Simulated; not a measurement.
# Ce2Cu2Sn2, a composed functional: a self-consistent calculation at fixed positions

Program: an electronic-structure code (development build), plane waves with its own PAW datasets. The cell is a known structure type with other elements put in, at an estimated volume. It was generated, and needn't be a real material.

## Input

Lengths are in Å, energies in eV and positions fractional. Keys for the starting density, mixing and convergence are left out.

```yaml
crystal:
  lattice:
    - [2.406471, 4.168128, 0.0]
    - [-2.406471, 4.168128, 0.0]
    - [0.0, 0.0, 7.739634]
  atoms:
    - { symbol: Ce, position: [0.0, 0.0, 0.25] }
    - { symbol: Ce, position: [0.0, 0.0, 0.75] }
    - { symbol: Cu, position: [0.3333, 0.3334, 0.0619] }
    - { symbol: Cu, position: [0.6666, 0.6667, 0.5619] }
    - { symbol: Sn, position: [0.3333, 0.3334, 0.4778] }
    - { symbol: Sn, position: [0.6666, 0.6667, 0.9778] }
kpoints:
  mp_grid: { grid: [3, 3, 1], shift: [0, 0, 0] }
magnetization:
  spin_polarized: false
scf:
  occupations: { method: fermi_dirac }
hamiltonian:
  pseudopotentials: { kind: paw }
  xc:
    exchange: pbe
    correlation: pbe
    exx: { coeff: 0.389, omega: 0.191 }
basis:
  ecutwfc: 420
```

## Result

The hybrid ran on the mesh above. Its free energy and density were then corrected to a 4×4×3 mesh, by adding the change that a PBE run showed between the two meshes.

- Free energy: -38472.2213 eV per cell, -6412.0369 eV per atom (its zero depends on the PAW datasets)
- Valence electrons: 90
- k-points at the start of the run: 4
- Spin: not polarised

Electrons near each atom are the smooth valence density's integral over a sphere (radii in Å: Ce 1.40, Cu 1.40, Sn 1.40). The spheres may overlap, only waves up to 11 Å⁻¹ are summed, and the values aren't ionic charges.

| Atom | Electrons |
|---|---|
| Ce 1 | 9.17 |
| Ce 2 | 9.17 |
| Cu 3 | 18.38 |
| Cu 4 | 18.38 |
| Sn 5 | 12.27 |
| Sn 6 | 12.27 |

Long-wave Fourier components of the smooth valence density, as its integral over the cell times exp(-iG·r), in electrons:

| h k l | d, Å | Re | Im |
|---|---|---|---|
| 0 1 0 | 4.168 | -13.1 | -0.01 |
| 1 0 0 | 4.168 | -13.1 | 0.01 |
| 1 1 0 | 4.168 | -13.0 | 0.00 |
| 0 0 2 | 3.870 | 29.3 | -17.2 |
| 0 1 1 | 3.670 | -12.7 | -8.99 |
| 0 1 -1 | 3.670 | 12.7 | -9.01 |
| 1 0 1 | 3.670 | -12.7 | -9.01 |
| 1 0 -1 | 3.670 | 12.7 | -8.99 |
| 1 1 1 | 3.670 | 12.7 | 9.00 |
| 1 1 -1 | 3.670 | -12.7 | 9.00 |
| 0 1 2 | 2.836 | -25.4 | 7.88 |
| 0 1 -2 | 2.836 | -25.5 | -7.82 |
| 1 0 2 | 2.836 | -25.5 | 7.82 |
| 1 0 -2 | 2.836 | -25.4 | -7.88 |

This state isn't known to be the ground state.
